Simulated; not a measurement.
# C2Hf2, HSE06 with spin-orbit coupling: a self-consistent calculation at fixed positions

Program: an electronic-structure code (development build), plane waves with its own PAW datasets. The cell is strained, with displaced atoms. It was generated, and needn't be a real material.

## Input

Lengths are in Å, energies in eV and positions fractional. Keys for the starting density, mixing and convergence are left out.

```yaml
crystal:
  lattice:
    - [-2.343182, -0.044996, 2.156222]
    - [2.400833, 0.017609, 2.213873]
    - [0.062605, 4.426201, -0.027387]
  atoms:
    - { symbol: C, position: [0.984027, 0.977021, 0.992925] }
    - { symbol: C, position: [0.486844, 0.485592, 0.493918] }
    - { symbol: Hf, position: [0.973774, 0.993002, 0.506996] }
    - { symbol: Hf, position: [0.505889, 0.519848, 0.986801] }
kpoints:
  mp_grid: { grid: [3, 3, 2], shift: [0, 0, 0] }
magnetization:
  noncollinear: true
  spin_orbit: true
scf:
  occupations: { method: fermi_dirac, width: 0.0114 }
hamiltonian:
  pseudopotentials: { kind: paw_fr }
  xc: hse06
basis:
  ecutwfc: 420
```

## Result

The hybrid ran on the mesh above. Its free energy and density were then corrected to a 6×6×4 mesh, by adding the change that a PBE run showed between the two meshes.

- Free energy: -31952.2417 eV per cell, -7988.0604 eV per atom (its zero depends on the PAW datasets)
- Valence electrons: 60
- k-points at the start of the run: 10
- Spin: spinor wavefunctions, with every site's spin moment under 0.01 μB

Electrons near each atom are the smooth valence density's integral over a sphere (radii in Å: C 1.06, Hf 1.40). The spheres may overlap, only waves up to 11 Å⁻¹ are summed, and the values aren't ionic charges.

| Atom | Electrons |
|---|---|
| C 1 | 4.11 |
| C 2 | 4.07 |
| Hf 3 | 24.58 |
| Hf 4 | 24.61 |

Long-wave Fourier components of the smooth valence density, as its integral over the cell times exp(-iG·r), in electrons:

| h k l | d, Å | Re | Im |
|---|---|---|---|
| 0 0 1 | 4.425 | -0.06 | 2.72 |
| 0 1 0 | 3.255 | 0.11 | 3.26 |
| 1 0 0 | 3.173 | -0.24 | 3.70 |
| 0 1 1 | 2.634 | -27.5 | 1.35 |
| 1 0 -1 | 2.613 | -26.9 | -1.17 |
| 0 1 -1 | 2.610 | -27.0 | 2.20 |
| 1 0 1 | 2.545 | -26.8 | -2.03 |
| 1 -1 0 | 2.371 | 32.6 | 2.91 |
| 0 0 2 | 2.212 | 30.0 | 1.32 |
| 1 1 0 | 2.184 | 29.2 | 1.30 |
| 1 -1 -1 | 2.114 | 0.19 | -2.13 |
| 1 -1 1 | 2.066 | -0.13 | 1.15 |
| 1 1 -1 | 1.969 | 0.01 | -5.72 |
| 1 1 1 | 1.949 | 0.09 | -2.69 |

This state isn't known to be the ground state.
